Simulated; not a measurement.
# Tb3Mn3SiGa2, PBE: a self-consistent calculation at fixed positions

Program: an electronic-structure code (development build), plane waves with its own PAW datasets. The cell is strained, with displaced atoms. It was generated, and needn't be a real material.

## Input

Lengths are in Å, energies in eV and positions fractional. Keys for the starting density, mixing and convergence are left out.

```yaml
crystal:
  lattice:
    - [6.856566, 0.036976, -0.002489]
    - [-3.396261, 5.94665, -0.012207]
    - [-0.001522, -0.009497, 4.214462]
  atoms:
    - { symbol: Tb, position: [0.531727, 0.981385, 0.477607] }
    - { symbol: Tb, position: [0.444441, 0.443645, 0.467923] }
    - { symbol: Tb, position: [0.005537, 0.551452, 0.488884] }
    - { symbol: Mn, position: [0.23711, 0.000645, 0.025706] }
    - { symbol: Mn, position: [0.722237, 0.721078, 0.017538] }
    - { symbol: Mn, position: [0.013486, 0.265919, 0.977204] }
    - { symbol: Si, position: [0.017119, 0.021432, 0.514382] }
    - { symbol: Ga, position: [0.343305, 0.667506, 0.014004] }
    - { symbol: Ga, position: [0.686343, 0.346631, 0.001465] }
kpoints:
  mp_grid: { grid: [3, 3, 4], shift: [0.0, 0.5, 0.0] }
magnetization:
  spin_polarized: true
scf:
  occupations: { method: fermi_dirac }
hamiltonian:
  pseudopotentials: { kind: paw }
  xc: pbe
basis:
  ecutwfc: 420
```

## Result

- Free energy: -49730.9762 eV per cell, -5525.6640 eV per atom (its zero depends on the PAW datasets)
- Energy extrapolated to zero smearing: -49730.6586 eV per cell
- Valence electrons: 132
- k-points at the start of the run: 19
- Spin: collinear
- Total spin moment of the cell: about 9.5 μB

Electrons near each atom are the smooth valence density's integral over a sphere (radii in Å: Tb 1.40, Mn 1.40, Si 1.40, Ga 1.40). The spheres may overlap, only waves up to 11 Å⁻¹ are summed, and the values aren't ionic charges. The spin moments are the program's own, from other spheres that don't overlap.

| Atom | Electrons | Spin moment, μB |
|---|---|---|
| Tb 1 | 16.85 | 5.89 |
| Tb 2 | 16.92 | 5.92 |
| Tb 3 | 16.86 | -5.93 |
| Mn 4 | 14.24 | 3.29 |
| Mn 5 | 14.33 | 3.12 |
| Mn 6 | 14.32 | -3.18 |
| Si 7 | 3.24 | -0.01 |
| Ga 8 | 12.50 | -0.01 |
| Ga 9 | 12.38 | -0.02 |

Long-wave Fourier components of the smooth valence density, as its integral over the cell times exp(-iG·r), in electrons:

| h k l | d, Å | Re | Im |
|---|---|---|---|
| 1 0 0 | 5.972 | -11.0 | -3.52 |
| 0 1 0 | 5.965 | -14.5 | 1.38 |
| 1 -1 0 | 5.917 | -8.97 | 0.96 |
| 0 0 1 | 4.214 | 13.2 | -8.34 |
| 1 1 0 | 3.456 | -5.69 | -15.6 |
| 0 1 -1 | 3.449 | 4.03 | -1.01 |
| 1 0 -1 | 3.448 | 12.3 | -3.34 |
| 1 0 1 | 3.439 | 8.97 | 7.92 |
| 1 -1 1 | 3.435 | 9.92 | -0.69 |
| 0 1 1 | 3.435 | 10.3 | -0.31 |
| 1 -1 -1 | 3.430 | 14.8 | 0.97 |
| 2 -1 0 | 3.428 | -4.38 | 3.72 |
| 1 -2 0 | 3.424 | -4.12 | -6.20 |
| 2 0 0 | 2.986 | 12.2 | -3.23 |

This state isn't known to be the ground state. An open f shell has many self-consistent states, and a run often ends in a higher one.
